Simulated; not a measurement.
# Pd2Co2O4, PBE +U: a self-consistent calculation at fixed positions

Program: an electronic-structure code (development build), plane waves with its own PAW datasets. The cell is strained, with displaced atoms. It was generated, and needn't be a real material.

## Input

Lengths are in Å, energies in eV and positions fractional. Keys for the starting density, mixing and convergence are left out.

```yaml
crystal:
  lattice:
    - [4.23893, 2.466068, 0.047375]
    - [-1.405129, 2.452475, 0.003172]
    - [0.042377, -1.602844, 5.964052]
  atoms:
    - { symbol: Pd, position: [0.007117, 0.004663, 0.004845] }
    - { symbol: Pd, position: [0.492026, 0.504629, 0.9791] }
    - { symbol: Co, position: [0.252288, 0.723391, 0.496948] }
    - { symbol: Co, position: [0.768477, 0.237616, 0.508544] }
    - { symbol: O, position: [0.061096, 0.118934, 0.318982] }
    - { symbol: O, position: [0.545701, 0.640271, 0.322612] }
    - { symbol: O, position: [0.439882, 0.349593, 0.659309] }
    - { symbol: O, position: [0.930765, 0.850891, 0.659416] }
kpoints:
  mp_grid: { grid: [4, 6, 3], shift: [0.5, 0.0, 0.5] }
magnetization:
  spin_polarized: true
scf:
  occupations: { method: gaussian, width: 0.1014 }
hamiltonian:
  pseudopotentials: { kind: paw }
  xc: pbe
  hubbard:
    projectors: all-electron-ortho-atomic
    sites:
      - { species: Co, l: d, u_eff: 5.33 }
      - { species: Pd, l: d, u_eff: 2.63 }
    double_counting: amf
basis:
  ecutwfc: 420
```

## Result

- Free energy: -26469.1760 eV per cell, -3308.6470 eV per atom (its zero depends on the PAW datasets)
- Energy extrapolated to zero smearing: -26469.1723 eV per cell
- Valence electrons: 94
- k-points at the start of the run: 36
- Spin: collinear, with every site's spin moment under 0.01 μB

Electrons near each atom are the smooth valence density's integral over a sphere (radii in Å: Pd 1.40, Co 1.39, O 0.95). The spheres may overlap, only waves up to 11 Å⁻¹ are summed, and the values aren't ionic charges.

| Atom | Electrons |
|---|---|
| Pd 1 | 17.53 |
| Pd 2 | 17.50 |
| Co 3 | 17.87 |
| Co 4 | 17.89 |
| O 5 | 5.80 |
| O 6 | 5.71 |
| O 7 | 5.83 |
| O 8 | 5.84 |

Long-wave Fourier components of the smooth valence density, as its integral over the cell times exp(-iG·r), in electrons:

| h k l | d, Å | Re | Im |
|---|---|---|---|
| 0 0 1 | 5.973 | -9.93 | 1.42 |
| 1 0 0 | 4.871 | 1.18 | -1.73 |
| 1 0 -1 | 4.011 | 0.53 | 0.93 |
| 1 0 1 | 3.576 | -2.55 | -3.08 |
| 0 0 2 | 2.986 | 38.3 | 0.34 |
| 0 1 0 | 2.752 | -0.61 | 0.24 |
| 0 1 -1 | 2.749 | -0.11 | 1.90 |
| 1 0 -2 | 2.690 | -0.75 | 2.74 |
| 2 0 0 | 2.435 | 8.12 | 3.78 |
| 1 1 -1 | 2.429 | 6.97 | -2.74 |
| 1 0 2 | 2.423 | 3.54 | -4.21 |
| 1 -1 0 | 2.417 | 10.2 | 4.29 |
| 1 1 0 | 2.375 | 44.5 | 1.23 |
| 1 -1 1 | 2.361 | 39.1 | -2.82 |

This state isn't known to be the ground state.
